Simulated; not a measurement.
# Zr4Se8Ge2, r2SCAN: a self-consistent calculation at fixed positions

Program: an electronic-structure code (development build), plane waves with its own PAW datasets. The cell is a known structure type with other elements put in, at an estimated volume. It was generated, and needn't be a real material.

## Input

Lengths are in Å, energies in eV and positions fractional. Keys for the starting density, mixing and convergence are left out.

```yaml
crystal:
  lattice:
    - [6.540913, 0.0, 0.0]
    - [0.0, 6.626099, 0.0]
    - [-2.453704, 0.0, 7.498255]
  atoms:
    - { symbol: Zr, position: [0.72384, 0.2231, 0.05514] }
    - { symbol: Zr, position: [0.27616, 0.7231, 0.94486] }
    - { symbol: Zr, position: [0.75544, 0.2138, 0.56422] }
    - { symbol: Zr, position: [0.24456, 0.7138, 0.43578] }
    - { symbol: Se, position: [0.0807, 0.2748, 0.382] }
    - { symbol: Se, position: [0.9193, 0.7748, 0.618] }
    - { symbol: Se, position: [0.0895, 0.2885, 0.9136] }
    - { symbol: Se, position: [0.9105, 0.7885, 0.0864] }
    - { symbol: Se, position: [0.5175, 0.491, 0.2636] }
    - { symbol: Se, position: [0.4825, 0.991, 0.7364] }
    - { symbol: Ge, position: [0.2725, 0.25, 0.1968] }
    - { symbol: Ge, position: [0.7275, 0.75, 0.8032] }
    - { symbol: Se, position: [0.4795, 0.9801, 0.2524] }
    - { symbol: Se, position: [0.5205, 0.4801, 0.7476] }
kpoints:
  mp_grid: { grid: [3, 3, 3], shift: [0.0, 0.5, 0.0] }
magnetization:
  spin_polarized: false
scf:
  occupations: { method: cold, width: 0.0615 }
  lower_state_search: "off"
hamiltonian:
  pseudopotentials: { kind: paw }
  xc: r2scan
basis:
  ecutwfc: 500
```

## Result

- Free energy: -69215.0179 eV per cell, -4943.9298 eV per atom (its zero depends on the PAW datasets)
- Energy extrapolated to zero smearing: -69215.0153 eV per cell
- Valence electrons: 204
- k-points at the start of the run: 10
- Spin: not polarised

Electrons near each atom are the smooth valence density's integral over a sphere (radii in Å: Zr 1.40, Se 1.40, Ge 1.40). The spheres may overlap, only waves up to 11 Å⁻¹ are summed, and the values aren't ionic charges.

| Atom | Electrons |
|---|---|
| Zr 1 | 9.78 |
| Zr 2 | 9.78 |
| Zr 3 | 9.78 |
| Zr 4 | 9.78 |
| Se 5 | 15.23 |
| Se 6 | 15.23 |
| Se 7 | 15.24 |
| Se 8 | 15.24 |
| Se 9 | 15.28 |
| Se 10 | 15.28 |
| Ge 11 | 13.83 |
| Ge 12 | 13.83 |
| Se 13 | 15.29 |
| Se 14 | 15.29 |

Long-wave Fourier components of the smooth valence density, as its integral over the cell times exp(-iG·r), in electrons:

| h k l | d, Å | Re | Im |
|---|---|---|---|
| 0 0 1 | 7.498 | 9.48 | 0.00 |
| 1 0 0 | 6.216 | -13.6 | 0.00 |
| 1 0 -1 | 5.743 | 26.6 | 0.00 |
| 0 1 1 | 4.965 | -24.2 | 0.14 |
| 0 1 -1 | 4.965 | 24.2 | -0.14 |
| 1 1 0 | 4.534 | -16.3 | 5.69 |
| 1 -1 0 | 4.534 | 16.3 | 5.69 |
| 1 1 -1 | 4.340 | -7.58 | 1.13 |
| 1 -1 -1 | 4.340 | 7.58 | 1.13 |
| 1 0 1 | 4.188 | -22.9 | 0.00 |
| 1 0 -2 | 3.771 | 31.4 | 0.00 |
| 0 0 2 | 3.749 | -30.8 | 0.00 |
| 1 1 1 | 3.540 | -10.4 | 0.65 |
| 1 -1 1 | 3.540 | 10.4 | 0.65 |

This state isn't known to be the ground state.
